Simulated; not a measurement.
# Te2OsSc6, a composed functional: a self-consistent calculation at fixed positions

Program: an electronic-structure code (development build), plane waves with its own PAW datasets. The cell is strained, with displaced atoms. It was generated, and needn't be a real material.

## Input

Lengths are in Å, energies in eV and positions fractional. Keys for the starting density, mixing and convergence are left out.

```yaml
crystal:
  lattice:
    - [7.729364, 0.0236, -0.041431]
    - [-3.844243, 6.721646, 0.051146]
    - [-0.02099, 0.017802, 3.909034]
  atoms:
    - { symbol: Te, position: [0.326594, 0.681096, 0.958036] }
    - { symbol: Te, position: [0.642325, 0.325997, 0.001619] }
    - { symbol: Os, position: [0.996878, 0.99561, 0.471901] }
    - { symbol: Sc, position: [0.604746, 0.002923, 0.492868] }
    - { symbol: Sc, position: [0.408357, 0.406717, 0.485958] }
    - { symbol: Sc, position: [0.997693, 0.621817, 0.447728] }
    - { symbol: Sc, position: [0.240597, 0.995051, 0.008193] }
    - { symbol: Sc, position: [0.751067, 0.74117, 0.965973] }
    - { symbol: Sc, position: [0.990274, 0.243557, 0.017467] }
kpoints:
  mp_grid: { grid: [3, 3, 5], shift: [0.0, 0.0, 0.5] }
magnetization:
  spin_polarized: false
scf:
  occupations: { method: fermi_dirac, width: 0.0257 }
  lower_state_search: "off"
hamiltonian:
  pseudopotentials: { kind: paw }
  xc: { exchange: r2scan, correlation: pbe }
basis:
  ecutwfc: 500
```

## Result

- Free energy: -38233.7729 eV per cell, -4248.1970 eV per atom (its zero depends on the PAW datasets)
- Energy extrapolated to zero smearing: -38233.7665 eV per cell
- Valence electrons: 114
- k-points at the start of the run: 23
- Spin: not polarised

Electrons near each atom are the smooth valence density's integral over a sphere (radii in Å: Te 1.40, Os 1.40, Sc 1.40). The spheres may overlap, only waves up to 11 Å⁻¹ are summed, and the values aren't ionic charges.

| Atom | Electrons |
|---|---|
| Te 1 | 14.30 |
| Te 2 | 14.33 |
| Os 3 | 14.87 |
| Sc 4 | 9.42 |
| Sc 5 | 9.42 |
| Sc 6 | 9.46 |
| Sc 7 | 9.65 |
| Sc 8 | 9.58 |
| Sc 9 | 9.52 |

Long-wave Fourier components of the smooth valence density, as its integral over the cell times exp(-iG·r), in electrons:

| h k l | d, Å | Re | Im |
|---|---|---|---|
| 0 1 0 | 6.733 | 6.13 | 2.14 |
| 1 0 0 | 6.721 | 3.18 | 0.16 |
| 1 -1 0 | 6.686 | 4.79 | -3.59 |
| 0 0 1 | 3.909 | 11.2 | -2.30 |
| 1 1 0 | 3.892 | 19.3 | 3.63 |
| 1 -2 0 | 3.871 | 12.9 | 4.07 |
| 2 -1 0 | 3.865 | 16.1 | 2.77 |
| 1 -1 -1 | 3.395 | -7.11 | -0.63 |
| 0 1 1 | 3.394 | -12.2 | -2.45 |
| 1 0 -1 | 3.386 | -9.84 | 3.99 |
| 1 0 1 | 3.372 | -8.49 | -6.54 |
| 0 1 -1 | 3.367 | -5.11 | 0.70 |
| 0 2 0 | 3.367 | 0.33 | -0.55 |
| 2 0 0 | 3.361 | 6.39 | -1.28 |

This state isn't known to be the ground state.
